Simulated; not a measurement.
# VNaCs2F6, r2SCAN +U: a self-consistent calculation at fixed positions

Program: an electronic-structure code (development build), plane waves with its own PAW datasets. The cell is a known structure type with other elements put in, at an estimated volume. It was generated, and needn't be a real material.

## Input

Lengths are in Å, energies in eV and positions fractional. Keys for the starting density, mixing and convergence are left out.

```yaml
crystal:
  lattice:
    - [0.0, 4.23241809, 4.23241809]
    - [4.23241809, 0.0, 4.23241809]
    - [4.23241809, 4.23241809, 0.0]
  atoms:
    - { symbol: V, position: [0.0, 0.0, 0.0], spin: 2.0 }
    - { symbol: Na, position: [0.5, 0.5, 0.5] }
    - { symbol: Cs, position: [0.25, 0.25, 0.25] }
    - { symbol: Cs, position: [0.75, 0.75, 0.75] }
    - { symbol: F, position: [0.772893645, 0.227106355, 0.227106355] }
    - { symbol: F, position: [0.227106355, 0.772893645, 0.772893645] }
    - { symbol: F, position: [0.227106355, 0.772893645, 0.227106355] }
    - { symbol: F, position: [0.772893645, 0.227106355, 0.772893645] }
    - { symbol: F, position: [0.227106355, 0.227106355, 0.772893645] }
    - { symbol: F, position: [0.772893645, 0.772893645, 0.227106355] }
kpoints:
  mp_grid: { grid: [4, 4, 4], shift: [0.0, 0.0, 0.0] }
magnetization:
  spin_polarized: true
scf:
  occupations: { method: gaussian, width: 0.049 }
hamiltonian:
  pseudopotentials: { kind: paw }
  xc: r2scan
  hubbard:
    projectors: all-electron-ortho-atomic
    sites: [{ species: V, l: d, u_eff: 1.8 }]
basis:
  ecutwfc: 500
```

## Result

- Free energy: -20649.6713 eV per cell, -2064.9671 eV per atom (its zero depends on the PAW datasets)
- Energy extrapolated to zero smearing: -20649.6713 eV per cell
- Valence electrons: 82
- k-points at the start of the run: 36 (the crystal's symmetry wasn't imposed)
- Spin: collinear
- Total spin moment of the cell: about 2.0 μB

Electrons near each atom are the smooth valence density's integral over a sphere (radii in Å: V 1.40, Na 1.40, Cs 1.40, F 0.96). The spheres may overlap, only waves up to 11 Å⁻¹ are summed, and the values aren't ionic charges. The spin moments are the program's own, from other spheres that don't overlap.

| Atom | Electrons | Spin moment, μB |
|---|---|---|
| V 1 | 13.10 | 1.52 |
| Na 2 | 8.38 | 0.00 |
| Cs 3 | 6.74 | 0.00 |
| Cs 4 | 6.74 | 0.00 |
| F 5 | 6.78 | 0.01 |
| F 6 | 6.78 | 0.01 |
| F 7 | 6.78 | 0.01 |
| F 8 | 6.78 | 0.01 |
| F 9 | 6.78 | 0.01 |
| F 10 | 6.78 | 0.01 |

Eigenvalues of the Hubbard occupation matrices (spin up; spin down):

- V 1 3d: 0.11 0.20 0.20 0.99 0.99; 0.07 0.07 0.09 0.18 0.18

Long-wave Fourier components of the smooth valence density, as the integral over the cell of the density times exp(-iG·r), in electrons:

| h k l | d, Å | Re | Im |
|---|---|---|---|
| 0 0 1 | 4.887 | 8.28 | 0.00 |
| 0 1 0 | 4.887 | 8.31 | 0.00 |
| 1 0 0 | 4.887 | 8.28 | 0.00 |
| 1 1 1 | 4.887 | 8.28 | 0.00 |
| 0 1 1 | 4.232 | 20.4 | 0.00 |
| 1 0 1 | 4.232 | 20.4 | 0.00 |
| 1 1 0 | 4.232 | 20.4 | 0.00 |
| 0 1 -1 | 2.993 | 10.7 | 0.00 |
| 1 0 -1 | 2.993 | 10.6 | 0.00 |
| 1 1 2 | 2.993 | 10.6 | 0.00 |
| 1 2 1 | 2.993 | 10.7 | 0.00 |
| 1 -1 0 | 2.993 | 10.7 | 0.00 |
| 2 1 1 | 2.993 | 10.6 | 0.00 |
| 0 1 2 | 2.552 | -0.31 | 0.00 |

This state isn't known to be the ground state.
